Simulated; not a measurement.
# Se2LuRu2, a composed functional: a self-consistent calculation at fixed positions

Program: an electronic-structure code (development build), plane waves with its own PAW datasets. The cell is a known structure type with other elements put in, at an estimated volume. It was generated, and needn't be a real material.

## Input

Lengths are in Å, energies in eV and positions fractional. Keys for the starting density, mixing and convergence are left out.

```yaml
crystal:
  lattice:
    - [0.0, 3.949961, 0.0]
    - [3.949961, 0.0, 0.0]
    - [1.97498, 1.97498, -6.813378]
  atoms:
    - { symbol: Se, position: [0.36, 0.36, 0.28] }
    - { symbol: Se, position: [0.64, 0.64, 0.72] }
    - { symbol: Lu, position: [0.0, 0.0, 0.0] }
    - { symbol: Ru, position: [0.75, 0.25, 0.5] }
    - { symbol: Ru, position: [0.25, 0.75, 0.5] }
kpoints:
  mp_grid: { grid: [3, 3, 2], shift: [0, 0, 0] }
magnetization:
  spin_polarized: false
scf:
  occupations: { method: fermi_dirac }
hamiltonian:
  pseudopotentials: { kind: paw }
  xc:
    exchange: pbe
    correlation: pbe
    exx: { coeff: 0.15, omega: 0.174 }
basis:
  ecutwfc: 420
```

## Result

The hybrid ran on the mesh above. Its free energy and density were then corrected to a 5×5×3 mesh, by adding the change that a PBE run showed between the two meshes.

- Free energy: -37432.3117 eV per cell, -7486.4623 eV per atom (its zero depends on the PAW datasets)
- Valence electrons: 89
- k-points at the start of the run: 8
- Spin: not polarised

Electrons near each atom are the smooth valence density's integral over a sphere (radii in Å: Se 1.40, Lu 1.40, Ru 1.40). The spheres may overlap, only waves up to 11 Å⁻¹ are summed, and the values aren't ionic charges.

| Atom | Electrons |
|---|---|
| Se 1 | 15.27 |
| Se 2 | 15.27 |
| Lu 3 | 22.55 |
| Ru 4 | 15.34 |
| Ru 5 | 15.34 |

Long-wave Fourier components of the smooth valence density, as its integral over the cell times exp(-iG·r), in electrons:

| h k l | d, Å | Re | Im |
|---|---|---|---|
| 0 0 1 | 6.813 | -11.6 | 0.00 |
| 0 1 1 | 3.794 | 3.40 | 0.00 |
| 1 0 1 | 3.794 | 3.40 | 0.00 |
| 0 1 0 | 3.794 | 3.41 | 0.00 |
| 1 0 0 | 3.794 | 3.41 | 0.00 |
| 0 0 2 | 3.407 | 18.1 | 0.00 |
| 0 1 2 | 2.981 | 35.8 | 0.00 |
| 0 1 -1 | 2.981 | 35.8 | 0.00 |
| 1 0 2 | 2.981 | 35.8 | 0.00 |
| 1 0 -1 | 2.981 | 35.8 | 0.00 |
| 1 1 1 | 2.793 | 18.9 | 0.00 |
| 1 -1 0 | 2.793 | 18.9 | 0.00 |
| 1 1 0 | 2.584 | 28.5 | 0.00 |
| 1 1 2 | 2.584 | 28.5 | 0.00 |

This state isn't known to be the ground state.
